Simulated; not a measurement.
# Ge2Cs2Ti2O, r2SCAN: a self-consistent calculation at fixed positions

Program: an electronic-structure code (development build), plane waves with its own PAW datasets. The cell is a known structure type with other elements put in, then strained and with its atoms displaced. It was generated, and needn't be a real material.

## Input

Lengths are in Å, energies in eV and positions fractional. Keys for the starting density, mixing and convergence are left out.

```yaml
crystal:
  lattice:
    - [0.019701, 4.506847, -0.028042]
    - [4.489855, 0.019701, 0.005781]
    - [2.243252, 2.31918, -8.970111]
  atoms:
    - { symbol: Ge, position: [0.086728, 0.147486, 0.740305] }
    - { symbol: Ge, position: [0.909579, 0.875374, 0.230858] }
    - { symbol: Cs, position: [0.301977, 0.296564, 0.370499] }
    - { symbol: Cs, position: [0.655675, 0.683492, 0.651] }
    - { symbol: Ti, position: [0.508434, 0.012783, 0.999973] }
    - { symbol: Ti, position: [0.027258, 0.50908, 0.988338] }
    - { symbol: O, position: [0.547824, 0.516204, 0.989091] }
kpoints:
  mp_grid: { grid: [4, 4, 2], shift: [0.0, 0.5, 0.5] }
magnetization:
  spin_polarized: false
scf:
  occupations: { method: fermi_dirac }
  lower_state_search: "off"
hamiltonian:
  pseudopotentials: { kind: paw }
  xc: r2scan
basis:
  ecutwfc: 500
```

## Result

- Free energy: -25555.5590 eV per cell, -3650.7941 eV per atom (its zero depends on the PAW datasets)
- Energy extrapolated to zero smearing: -25555.4908 eV per cell
- Valence electrons: 76
- k-points at the start of the run: 16
- Spin: not polarised

Electrons near each atom are the smooth valence density's integral over a sphere (radii in Å: Ge 1.40, Cs 1.40, Ti 1.40, O 0.95). The spheres may overlap, only waves up to 11 Å⁻¹ are summed, and the values aren't ionic charges.

| Atom | Electrons |
|---|---|
| Ge 1 | 12.78 |
| Ge 2 | 12.76 |
| Cs 3 | 6.73 |
| Cs 4 | 6.76 |
| Ti 5 | 10.49 |
| Ti 6 | 10.52 |
| O 7 | 5.61 |

Long-wave Fourier components of the smooth valence density, as its integral over the cell times exp(-iG·r), in electrons:

| h k l | d, Å | Re | Im |
|---|---|---|---|
| 0 0 1 | 8.958 | 19.1 | 1.97 |
| 0 0 2 | 4.479 | -1.57 | -1.90 |
| 1 0 1 | 4.383 | 3.49 | 1.84 |
| 0 1 0 | 4.358 | 6.42 | -0.99 |
| 1 0 0 | 4.357 | 10.1 | 0.09 |
| 0 1 1 | 4.352 | 7.54 | -0.36 |
| 1 0 2 | 3.619 | -14.1 | -2.33 |
| 0 1 -1 | 3.593 | -12.6 | 4.74 |
| 0 1 2 | 3.584 | -9.81 | -3.54 |
| 1 0 -1 | 3.576 | -7.71 | 2.61 |
| 1 1 1 | 3.195 | 16.1 | 2.06 |
| 1 -1 0 | 3.167 | 15.3 | 1.77 |
| 1 1 2 | 3.016 | -15.5 | -0.13 |
| 1 1 0 | 3.002 | -11.0 | -0.16 |

This state isn't known to be the ground state.
